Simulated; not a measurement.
# B2Na6Cl6, PBEsol: a self-consistent calculation at fixed positions

Program: an electronic-structure code (development build), plane waves with its own PAW datasets. The cell is a known structure type with other elements put in, then strained and with its atoms displaced. It was generated, and needn't be a real material.

## Input

Lengths are in Å, energies in eV and positions fractional. Keys for the starting density, mixing and convergence are left out.

```yaml
crystal:
  lattice:
    - [-0.018239, 7.106687, 0.115535]
    - [6.421337, -3.569564, -0.021777]
    - [-2.171312, 3.430237, -7.827082]
  atoms:
    - { symbol: B, position: [0.921868, 0.729453, 0.758955] }
    - { symbol: B, position: [0.084657, 0.257233, 0.245924] }
    - { symbol: Na, position: [0.612829, 0.314648, 0.50419] }
    - { symbol: Na, position: [0.805776, 0.193994, 0.006892] }
    - { symbol: Na, position: [0.369814, 0.683959, 0.491604] }
    - { symbol: Na, position: [0.192233, 0.814086, 0.004219] }
    - { symbol: Cl, position: [0.652676, 0.748731, 0.753775] }
    - { symbol: Cl, position: [0.338823, 0.247078, 0.259048] }
    - { symbol: Na, position: [0.488084, 0.490051, 9.3e-05] }
    - { symbol: Na, position: [0.01379, 0.017249, 0.507013] }
    - { symbol: Cl, position: [0.208903, 0.025744, 0.751182] }
    - { symbol: Cl, position: [0.91316, 0.463258, 0.740253] }
    - { symbol: Cl, position: [0.816075, 0.974357, 0.237596] }
    - { symbol: Cl, position: [0.086535, 0.54147, 0.251303] }
kpoints:
  mp_grid: { grid: [3, 3, 3], shift: [0.5, 0.0, 0.5] }
magnetization:
  spin_polarized: false
scf:
  occupations: { method: fermi_dirac }
  lower_state_search: "off"
hamiltonian:
  pseudopotentials: { kind: paw }
  xc: pbesol
basis:
  ecutwfc: 420
```

## Result

- Free energy: -15529.7424 eV per cell, -1109.2673 eV per atom (its zero depends on the PAW datasets)
- Energy extrapolated to zero smearing: -15529.5815 eV per cell
- Valence electrons: 102
- k-points at the start of the run: 14
- Spin: not polarised

Electrons near each atom are the smooth valence density's integral over a sphere (radii in Å: B 1.15, Na 1.40, Cl 1.28). The spheres may overlap, only waves up to 11 Å⁻¹ are summed, and the values aren't ionic charges.

| Atom | Electrons |
|---|---|
| B 1 | 2.72 |
| B 2 | 2.73 |
| Na 3 | 8.17 |
| Na 4 | 8.16 |
| Na 5 | 8.16 |
| Na 6 | 8.17 |
| Cl 7 | 6.22 |
| Cl 8 | 6.29 |
| Na 9 | 8.17 |
| Na 10 | 8.17 |
| Cl 11 | 6.17 |
| Cl 12 | 6.28 |
| Cl 13 | 6.20 |
| Cl 14 | 6.20 |

Long-wave Fourier components of the smooth valence density, as its integral over the cell times exp(-iG·r), in electrons:

| h k l | d, Å | Re | Im |
|---|---|---|---|
| 0 0 1 | 7.870 | 0.15 | -0.43 |
| 0 1 0 | 6.174 | -0.61 | -1.39 |
| 1 0 0 | 6.046 | 5.90 | -2.49 |
| 1 -1 1 | 5.986 | 6.74 | 0.30 |
| 0 1 -1 | 5.655 | 8.36 | 1.00 |
| 1 -1 0 | 5.564 | 4.64 | -1.00 |
| 1 0 1 | 5.417 | -5.87 | 0.51 |
| 1 0 -1 | 4.347 | 7.49 | 2.02 |
| 0 1 1 | 4.323 | -12.0 | 0.83 |
| 1 -1 2 | 4.233 | -6.18 | 0.86 |
| 0 0 2 | 3.935 | 12.3 | -1.56 |
| 0 1 -2 | 3.818 | 1.00 | -0.26 |
| 1 -1 -1 | 3.807 | -14.5 | 0.30 |
| 1 0 2 | 3.699 | -11.6 | -3.29 |

This state isn't known to be the ground state.
